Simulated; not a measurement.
# SrMgC2O6, PBE: a self-consistent calculation at fixed positions

Program: an electronic-structure code (development build), plane waves with its own PAW datasets. The cell is a known structure type with other elements put in, then strained and with its atoms displaced. It was generated, and needn't be a real material.

## Input

Lengths are in Å, energies in eV and positions fractional. Keys for the starting density, mixing and convergence are left out.

```yaml
crystal:
  lattice:
    - [5.048484, -0.042473, 0.001005]
    - [-2.561025, 4.412256, -0.026126]
    - [-2.535384, 1.45194, 5.748511]
  atoms:
    - { symbol: Sr, position: [0.988987, 0.984709, 0.991633] }
    - { symbol: Mg, position: [0.513357, 0.487964, 0.502495] }
    - { symbol: C, position: [0.241053, 0.766529, 0.713265] }
    - { symbol: C, position: [0.749242, 0.24382, 0.27226] }
    - { symbol: O, position: [0.440821, 0.669144, 0.726714] }
    - { symbol: O, position: [0.320813, 0.05372, 0.717589] }
    - { symbol: O, position: [0.959779, 0.571533, 0.722114] }
    - { symbol: O, position: [0.674952, 0.449836, 0.28422] }
    - { symbol: O, position: [0.025224, 0.321231, 0.270965] }
    - { symbol: O, position: [0.558848, 0.967646, 0.265288] }
kpoints:
  mp_grid: { grid: [4, 4, 3], shift: [0.0, 0.0, 0.0] }
magnetization:
  spin_polarized: false
scf:
  occupations: { method: fermi_dirac }
  lower_state_search: "off"
hamiltonian:
  pseudopotentials: { kind: paw }
  xc: pbe
basis:
  ecutwfc: 420
```

## Result

- Free energy: -9380.4898 eV per cell, -938.0490 eV per atom (its zero depends on the PAW datasets)
- Energy extrapolated to zero smearing: -9380.4898 eV per cell
- Valence electrons: 64
- k-points at the start of the run: 26
- Spin: not polarised

Electrons near each atom are the smooth valence density's integral over a sphere (radii in Å: Sr 1.40, Mg 1.40, C 1.06, O 0.95). The spheres may overlap, only waves up to 11 Å⁻¹ are summed, and the values aren't ionic charges.

| Atom | Electrons |
|---|---|
| Sr 1 | 7.92 |
| Mg 2 | 9.34 |
| C 3 | 5.92 |
| C 4 | 6.22 |
| O 5 | 5.95 |
| O 6 | 5.94 |
| O 7 | 6.02 |
| O 8 | 5.95 |
| O 9 | 6.04 |
| O 10 | 6.03 |

Long-wave Fourier components of the smooth valence density, as its integral over the cell times exp(-iG·r), in electrons:

| h k l | d, Å | Re | Im |
|---|---|---|---|
| 0 0 1 | 5.757 | -7.73 | 0.38 |
| 0 1 0 | 4.267 | -5.77 | -0.20 |
| 1 -1 -1 | 4.265 | -6.07 | 0.43 |
| 1 0 0 | 4.208 | -5.71 | 1.53 |
| 1 -1 0 | 3.936 | -0.08 | -2.44 |
| 0 1 1 | 3.896 | -0.33 | 1.16 |
| 1 0 -1 | 3.890 | -1.28 | -0.44 |
| 0 1 -1 | 3.096 | 25.8 | 0.98 |
| 1 -1 -2 | 3.075 | 24.5 | -2.04 |
| 1 0 1 | 3.054 | 25.6 | 0.12 |
| 0 0 2 | 2.879 | -17.3 | -0.79 |
| 1 -1 1 | 2.727 | 4.24 | 3.34 |
| 1 0 -2 | 2.711 | 4.91 | -0.16 |
| 0 1 2 | 2.700 | 3.96 | -0.40 |

This state isn't known to be the ground state.
